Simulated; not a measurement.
# Si12Rh2, r2SCAN: a self-consistent calculation at fixed positions

Program: an electronic-structure code (development build), plane waves with its own PAW datasets. The cell is a known structure type with other elements put in, at an estimated volume. It was generated, and needn't be a real material.

## Input

Lengths are in Å, energies in eV and positions fractional. Keys for the starting density, mixing and convergence are left out.

```yaml
crystal:
  lattice:
    - [3.50290713, 2.02240137, 5.34109108]
    - [-3.50290713, 2.02240137, 5.34109108]
    - [0.0, -4.04480274, 5.34109108]
  atoms:
    - { symbol: Si, position: [0.8004, 0.3234, 0.8004] }
    - { symbol: Si, position: [0.8004, 0.8004, 0.3234] }
    - { symbol: Si, position: [0.3234, 0.8004, 0.8004] }
    - { symbol: Si, position: [0.1996, 0.6766, 0.1996] }
    - { symbol: Si, position: [0.6766, 0.1996, 0.1996] }
    - { symbol: Si, position: [0.1996, 0.1996, 0.6766] }
    - { symbol: Si, position: [0.9979, 0.6532, 0.9979] }
    - { symbol: Si, position: [0.9979, 0.9979, 0.6532] }
    - { symbol: Si, position: [0.6532, 0.9979, 0.9979] }
    - { symbol: Si, position: [0.0021, 0.3468, 0.0021] }
    - { symbol: Si, position: [0.3468, 0.0021, 0.0021] }
    - { symbol: Si, position: [0.0021, 0.0021, 0.3468] }
    - { symbol: Rh, position: [0.3757, 0.3757, 0.3757] }
    - { symbol: Rh, position: [0.6243, 0.6243, 0.6243] }
kpoints:
  mp_grid: { grid: [3, 3, 3], shift: [0.0, 0.0, 0.0] }
magnetization:
  spin_polarized: false
scf:
  occupations: { method: fermi_dirac }
  lower_state_search: "off"
hamiltonian:
  pseudopotentials: { kind: paw }
  xc: r2scan
basis:
  ecutwfc: 500
```

## Result

- Free energy: -20481.2097 eV per cell, -1462.9436 eV per atom (its zero depends on the PAW datasets)
- Energy extrapolated to zero smearing: -20481.0703 eV per cell
- Valence electrons: 82
- k-points at the start of the run: 6
- Spin: not polarised

Electrons near each atom are the smooth valence density's integral over a sphere (radii in Å: Si 1.40, Rh 1.40). The spheres may overlap, only waves up to 11 Å⁻¹ are summed, and the values aren't ionic charges.

| Atom | Electrons |
|---|---|
| Si 1 | 4.88 |
| Si 2 | 4.88 |
| Si 3 | 4.88 |
| Si 4 | 4.88 |
| Si 5 | 4.88 |
| Si 6 | 4.88 |
| Si 7 | 4.03 |
| Si 8 | 4.03 |
| Si 9 | 4.03 |
| Si 10 | 4.03 |
| Si 11 | 4.03 |
| Si 12 | 4.03 |
| Rh 13 | 17.37 |
| Rh 14 | 17.37 |

Long-wave Fourier components of the smooth valence density, as its integral over the cell times exp(-iG·r), in electrons:

| h k l | d, Å | Re | Im |
|---|---|---|---|
| 0 0 1 | 5.674 | -12.2 | 0.00 |
| 0 1 0 | 5.674 | -12.2 | 0.00 |
| 1 0 0 | 5.674 | -12.2 | 0.00 |
| 1 1 1 | 5.341 | 25.4 | 0.00 |
| 0 1 1 | 4.837 | 2.39 | 0.00 |
| 1 0 1 | 4.837 | 2.39 | 0.00 |
| 1 1 0 | 4.837 | 2.39 | 0.00 |
| 0 1 -1 | 3.503 | 20.8 | 0.00 |
| 1 0 -1 | 3.503 | 20.8 | 0.00 |
| 1 -1 0 | 3.503 | 20.8 | 0.00 |
| 1 2 1 | 3.343 | -28.6 | 0.00 |
| 2 1 1 | 3.343 | -28.6 | 0.00 |
| 1 1 2 | 3.343 | -28.6 | 0.00 |
| 1 1 -1 | 2.981 | -21.0 | 0.00 |

This state isn't known to be the ground state.
